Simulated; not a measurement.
# AmP, PBE: a self-consistent calculation at fixed positions

Program: an electronic-structure code (development build), plane waves with its own PAW datasets. The cell matches entry 1008974 of the Crystallography Open Database, at 1.033 times its volume per atom.

## Input

Lengths are in Å, energies in eV and positions fractional. Keys for the starting density, mixing and convergence are left out.

```yaml
crystal:
  lattice:
    - [0.0, 2.886553, 2.886553]
    - [2.886553, 0.0, 2.886553]
    - [2.886553, 2.886553, 0.0]
  atoms:
    - { symbol: Am, position: [0.0, 0.0, 0.0] }
    - { symbol: P, position: [0.5, 0.5, 0.5] }
kpoints:
  mp_grid: { grid: [5, 5, 5], shift: [0.0, 0.0, 0.0] }
magnetization:
  spin_polarized: false
scf:
  occupations: { method: fermi_dirac }
  lower_state_search: "off"
hamiltonian:
  pseudopotentials: { kind: paw }
  xc: pbe
basis:
  ecutwfc: 420
```

## Result

- Free energy: -16369.5799 eV per cell, -8184.7899 eV per atom (its zero depends on the PAW datasets)
- Energy extrapolated to zero smearing: -16369.2690 eV per cell
- Valence electrons: 22
- k-points at the start of the run: 10
- Spin: not polarised

Electrons near each atom are the smooth valence density's integral over a sphere (radii in Å: Am 1.40, P 1.39). The spheres may overlap, only waves up to 11 Å⁻¹ are summed, and the values aren't ionic charges.

| Atom | Electrons |
|---|---|
| Am 1 | 14.28 |
| P 2 | 4.56 |

Long-wave Fourier components of the smooth valence density, as the integral over the cell of the density times exp(-iG·r), in electrons:

| h k l | d, Å | Re | Im |
|---|---|---|---|
| 0 0 1 | 3.333 | 7.29 | 0.00 |
| 0 1 0 | 3.333 | 7.29 | 0.00 |
| 1 0 0 | 3.333 | 7.29 | 0.00 |
| 1 1 1 | 3.333 | 7.29 | 0.00 |
| 0 1 1 | 2.887 | 9.77 | 0.00 |
| 1 0 1 | 2.887 | 9.77 | 0.00 |
| 1 1 0 | 2.887 | 9.77 | 0.00 |
| 1 2 1 | 2.041 | 5.13 | 0.00 |
| 2 1 1 | 2.041 | 5.13 | 0.00 |
| 0 1 -1 | 2.041 | 5.13 | 0.00 |
| 1 0 -1 | 2.041 | 5.13 | 0.00 |
| 1 1 2 | 2.041 | 5.13 | 0.00 |
| 1 -1 0 | 2.041 | 5.13 | 0.00 |
| 0 1 2 | 1.741 | 3.37 | 0.00 |

This state isn't known to be the ground state.
